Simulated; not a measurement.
# Pb2Se2Sn, PBE: a self-consistent calculation at fixed positions

Program: an electronic-structure code (development build), plane waves with its own PAW datasets. The cell is a crystal's, with a point defect. It was generated, and needn't be a real material.

## Input

Lengths are in Å, energies in eV and positions fractional. Keys for the starting density, mixing and convergence are left out.

```yaml
crystal:
  lattice:
    - [-3.11508, 6.350303, 3.239165]
    - [3.190987, 0.037508, 3.240056]
    - [3.24936, 3.252724, -0.020865]
  atoms:
    - { symbol: Pb, position: [0.000145, 0.994257, 0.006286] }
    - { symbol: Pb, position: [0.507538, 0.51022, 0.990704] }
    - { symbol: Se, position: [0.248747, 0.757186, 0.479947] }
    - { symbol: Se, position: [0.745225, 0.247216, 0.507927] }
    - { symbol: Sn, position: [0.904575, 0.616204, 0.716415] }
kpoints:
  mp_grid: { grid: [3, 5, 5], shift: [0.5, 0.5, 0.5] }
magnetization:
  spin_polarized: false
scf:
  occupations: { method: fermi_dirac, width: 0.0726 }
  lower_state_search: "off"
hamiltonian:
  pseudopotentials: { kind: paw }
  xc: pbe
basis:
  ecutwfc: 420
```

## Result

- Free energy: -40773.4843 eV per cell, -8154.6969 eV per atom (its zero depends on the PAW datasets)
- Energy extrapolated to zero smearing: -40773.4580 eV per cell
- Valence electrons: 74
- k-points at the start of the run: 38
- Spin: not polarised

Electrons near each atom are the smooth valence density's integral over a sphere (radii in Å: Pb 1.40, Se 1.40, Sn 1.40). The spheres may overlap, only waves up to 11 Å⁻¹ are summed, and the values aren't ionic charges.

| Atom | Electrons |
|---|---|
| Pb 1 | 12.22 |
| Pb 2 | 11.91 |
| Se 3 | 14.97 |
| Se 4 | 14.98 |
| Sn 5 | 12.58 |

Long-wave Fourier components of the smooth valence density, as its integral over the cell times exp(-iG·r), in electrons:

| h k l | d, Å | Re | Im |
|---|---|---|---|
| 1 0 0 | 7.356 | 10.0 | 7.61 |
| 1 0 1 | 3.909 | -9.05 | 6.23 |
| 0 1 0 | 3.898 | -6.51 | 7.51 |
| 0 1 1 | 3.888 | -3.43 | -8.48 |
| 0 0 1 | 3.770 | -8.45 | 8.68 |
| 1 1 1 | 3.738 | -5.72 | -11.2 |
| 1 -1 0 | 3.679 | -8.82 | -10.2 |
| 2 0 0 | 3.678 | -3.15 | 7.12 |
| 1 1 0 | 3.250 | 30.3 | 0.66 |
| 2 0 1 | 3.203 | 30.0 | 2.50 |
| 1 -1 -1 | 3.200 | 30.8 | 3.33 |
| 1 0 -1 | 2.985 | 5.31 | -6.44 |
| 2 1 1 | 2.962 | 4.42 | -5.60 |
| 2 -1 0 | 2.900 | 2.62 | -7.45 |

This state isn't known to be the ground state.
